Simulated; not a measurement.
# TiCs2Cl5, a composed functional +U: a self-consistent calculation at fixed positions

Program: an electronic-structure code (development build), plane waves with its own PAW datasets. The cell is a crystal's, with a point defect. It was generated, and needn't be a real material.

## Input

Lengths are in Å, energies in eV and positions fractional. Keys for the starting density, mixing and convergence are left out.

```yaml
crystal:
  lattice:
    - [0.030384, 5.100533, 5.015489]
    - [5.405842, -0.157739, 5.203612]
    - [5.229833, 5.112646, 0.01827]
  atoms:
    - { symbol: Ti, position: [0.012241, 0.00435, 0.987212] }
    - { symbol: Cs, position: [0.252478, 0.241588, 0.26855] }
    - { symbol: Cs, position: [0.750979, 0.747047, 0.73109] }
    - { symbol: Cl, position: [0.755823, 0.246508, 0.206332] }
    - { symbol: Cl, position: [0.215685, 0.772933, 0.210872] }
    - { symbol: Cl, position: [0.215431, 0.799283, 0.75332] }
    - { symbol: Cl, position: [0.226819, 0.214699, 0.770862] }
    - { symbol: Cl, position: [0.73026, 0.789751, 0.248357] }
kpoints:
  mp_grid: { grid: [3, 3, 3], shift: [0.0, 0.5, 0.5] }
magnetization:
  spin_polarized: false
scf:
  occupations: { method: fermi_dirac, width: 0.0308 }
  lower_state_search: "off"
hamiltonian:
  pseudopotentials: { kind: paw }
  xc: { exchange: { rpbe: 0.22, rpw86: 0.78 }, correlation: lyp }
  hubbard:
    projectors: all-electron-ortho-atomic
    sites: [{ species: Ti, l: d, u_eff: 1.54 }]
basis:
  ecutwfc: 420
```

## Result

- Free energy: -19421.5338 eV per cell, -2427.6917 eV per atom (its zero depends on the PAW datasets)
- Energy extrapolated to zero smearing: -19421.5148 eV per cell
- Valence electrons: 65
- k-points at the start of the run: 14
- Spin: not polarised

Electrons near each atom are the smooth valence density's integral over a sphere (radii in Å: Ti 1.40, Cs 1.40, Cl 1.28). The spheres may overlap, only waves up to 11 Å⁻¹ are summed, and the values aren't ionic charges.

| Atom | Electrons |
|---|---|
| Ti 1 | 11.13 |
| Cs 2 | 6.66 |
| Cs 3 | 6.65 |
| Cl 4 | 6.23 |
| Cl 5 | 6.28 |
| Cl 6 | 6.26 |
| Cl 7 | 6.32 |
| Cl 8 | 6.21 |

Eigenvalues of the Hubbard occupation matrices (for one spin):

- Ti 1 3d: 0.12 0.12 0.22 0.28 0.55

Long-wave Fourier components of the smooth valence density, as its integral over the cell times exp(-iG·r), in electrons:

| h k l | d, Å | Re | Im |
|---|---|---|---|
| 0 1 0 | 6.199 | 16.1 | 5.57 |
| 1 1 1 | 5.953 | 17.6 | -5.62 |
| 0 0 1 | 5.929 | 12.6 | -5.03 |
| 1 0 0 | 5.904 | 12.9 | -6.43 |
| 0 1 1 | 5.298 | 3.75 | 0.01 |
| 1 0 1 | 5.182 | 15.3 | 0.91 |
| 1 1 0 | 5.096 | 3.73 | -2.80 |
| 1 -1 0 | 3.755 | 13.0 | -3.23 |
| 1 2 1 | 3.746 | 4.34 | 1.12 |
| 0 1 -1 | 3.693 | 12.6 | -1.65 |
| 1 1 2 | 3.656 | 13.2 | -3.45 |
| 1 0 -1 | 3.603 | 3.45 | -2.93 |
| 2 1 1 | 3.576 | 12.5 | -3.27 |
| 0 2 1 | 3.247 | 7.83 | 4.55 |

This state isn't known to be the ground state.
